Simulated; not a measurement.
# Cu2Gd, PBE: a self-consistent calculation at fixed positions

Program: an electronic-structure code (development build), plane waves with its own PAW datasets. The cell is a known structure type with other elements put in, at an estimated volume. It was generated, and needn't be a real material.

## Input

Lengths are in Å, energies in eV and positions fractional. Keys for the starting density, mixing and convergence are left out.

```yaml
crystal:
  lattice:
    - [0.0, 3.45812, 0.0]
    - [3.45812, 0.0, 0.0]
    - [1.72906, 1.72906, -4.32011]
  atoms:
    - { symbol: Cu, position: [0.327, 0.327, 0.346] }
    - { symbol: Cu, position: [0.673, 0.673, 0.654] }
    - { symbol: Gd, position: [0.0, 0.0, 0.0] }
kpoints:
  mp_grid: { grid: [6, 6, 4], shift: [0.5, 0.5, 0.0] }
magnetization:
  spin_polarized: false
scf:
  occupations: { method: fermi_dirac }
  lower_state_search: "off"
hamiltonian:
  pseudopotentials: { kind: paw }
  xc: pbe
basis:
  ecutwfc: 420
```

## Result

- Free energy: -22575.7667 eV per cell, -7525.2556 eV per atom (its zero depends on the PAW datasets)
- Energy extrapolated to zero smearing: -22575.3556 eV per cell
- Valence electrons: 56
- k-points at the start of the run: 45
- Spin: not polarised

Electrons near each atom are the smooth valence density's integral over a sphere (radii in Å: Cu 1.40, Gd 1.40). The spheres may overlap, only waves up to 11 Å⁻¹ are summed, and the values aren't ionic charges.

| Atom | Electrons |
|---|---|
| Cu 1 | 18.49 |
| Cu 2 | 18.49 |
| Gd 3 | 15.86 |

Long-wave Fourier components of the smooth valence density, as the integral over the cell of the density times exp(-iG·r), in electrons:

| h k l | d, Å | Re | Im |
|---|---|---|---|
| 0 0 1 | 4.320 | -5.31 | 0.00 |
| 0 1 0 | 3.211 | -2.87 | 0.00 |
| 1 0 0 | 3.211 | -2.87 | 0.00 |
| 0 1 1 | 3.211 | -2.87 | 0.00 |
| 1 0 1 | 3.211 | -2.87 | 0.00 |
| 1 1 1 | 2.445 | 34.7 | 0.00 |
| 1 -1 0 | 2.445 | 34.7 | 0.00 |
| 0 1 2 | 2.213 | 31.9 | 0.00 |
| 0 1 -1 | 2.213 | 31.9 | 0.00 |
| 1 0 2 | 2.213 | 31.9 | 0.00 |
| 1 0 -1 | 2.213 | 31.9 | 0.00 |
| 0 0 2 | 2.160 | -1.23 | 0.00 |
| 1 1 0 | 2.128 | -6.16 | 0.00 |
| 1 1 2 | 2.128 | -6.16 | 0.00 |

This state isn't known to be the ground state. Spin polarisation was switched off, and a magnetic state may lie much lower.
